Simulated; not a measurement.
# PrMn2Si2, PBE: a self-consistent calculation at fixed positions

Program: an electronic-structure code (development build), plane waves with its own PAW datasets. The cell matches entry 1008545 of the Crystallography Open Database, at 0.977 times its volume per atom.

## Input

Lengths are in Å, energies in eV and positions fractional. Keys for the starting density, mixing and convergence are left out.

```yaml
crystal:
  lattice:
    - [-1.99382058, 1.99382058, 5.23433713]
    - [1.99382058, -1.99382058, 5.23433713]
    - [1.99382058, 1.99382058, -5.23433713]
  atoms:
    - { symbol: Pr, position: [0.0, 0.0, 0.0] }
    - { symbol: Mn, position: [0.75, 0.25, 0.5] }
    - { symbol: Mn, position: [0.25, 0.75, 0.5] }
    - { symbol: Si, position: [0.3807, 0.3807, 0.0] }
    - { symbol: Si, position: [0.6193, 0.6193, 0.0] }
kpoints:
  mp_grid: { grid: [5, 5, 6], shift: [0.0, 0.0, 0.5] }
magnetization:
  spin_polarized: true
scf:
  occupations: { method: fermi_dirac }
hamiltonian:
  pseudopotentials: { kind: paw }
  xc: pbe
basis:
  ecutwfc: 420
```

## Result

- Free energy: -16006.7478 eV per cell, -3201.3496 eV per atom (its zero depends on the PAW datasets)
- Energy extrapolated to zero smearing: -16006.6159 eV per cell
- Valence electrons: 51
- k-points at the start of the run: 45
- Spin: collinear
- Total spin moment of the cell: about 1.8 μB

Electrons near each atom are the smooth valence density's integral over a sphere (radii in Å: Pr 1.40, Mn 1.40, Si 1.40). The spheres may overlap, only waves up to 11 Å⁻¹ are summed, and the values aren't ionic charges. The spin moments are the program's own, from other spheres that don't overlap.

| Atom | Electrons | Spin moment, μB |
|---|---|---|
| Pr 1 | 10.47 | -2.00 |
| Mn 2 | 14.68 | 2.00 |
| Mn 3 | 14.68 | 2.00 |
| Si 4 | 3.70 | -0.07 |
| Si 5 | 3.70 | -0.07 |

Long-wave Fourier components of the smooth valence density, as its integral over the cell times exp(-iG·r), in electrons:

| h k l | d, Å | Re | Im |
|---|---|---|---|
| 1 1 -1 | 5.234 | -16.4 | 0.00 |
| 0 1 0 | 3.727 | 4.71 | 0.00 |
| 0 1 -1 | 3.727 | 4.71 | 0.00 |
| 1 0 0 | 3.727 | 4.71 | 0.00 |
| 1 0 -1 | 3.727 | 4.71 | 0.00 |
| 0 0 1 | 2.820 | -13.1 | 0.00 |
| 1 -1 0 | 2.820 | -13.1 | 0.00 |
| 1 2 -2 | 2.626 | 5.39 | 0.00 |
| 1 2 -1 | 2.626 | 5.39 | 0.00 |
| 2 1 -2 | 2.626 | 5.39 | 0.00 |
| 2 1 -1 | 2.626 | 5.39 | 0.00 |
| 2 2 -2 | 2.617 | 21.9 | 0.00 |
| 0 2 -1 | 2.482 | 22.2 | 0.00 |
| 1 1 0 | 2.482 | 22.2 | 0.00 |

This state isn't known to be the ground state. An open f shell has many self-consistent states, and a run often ends in a higher one.
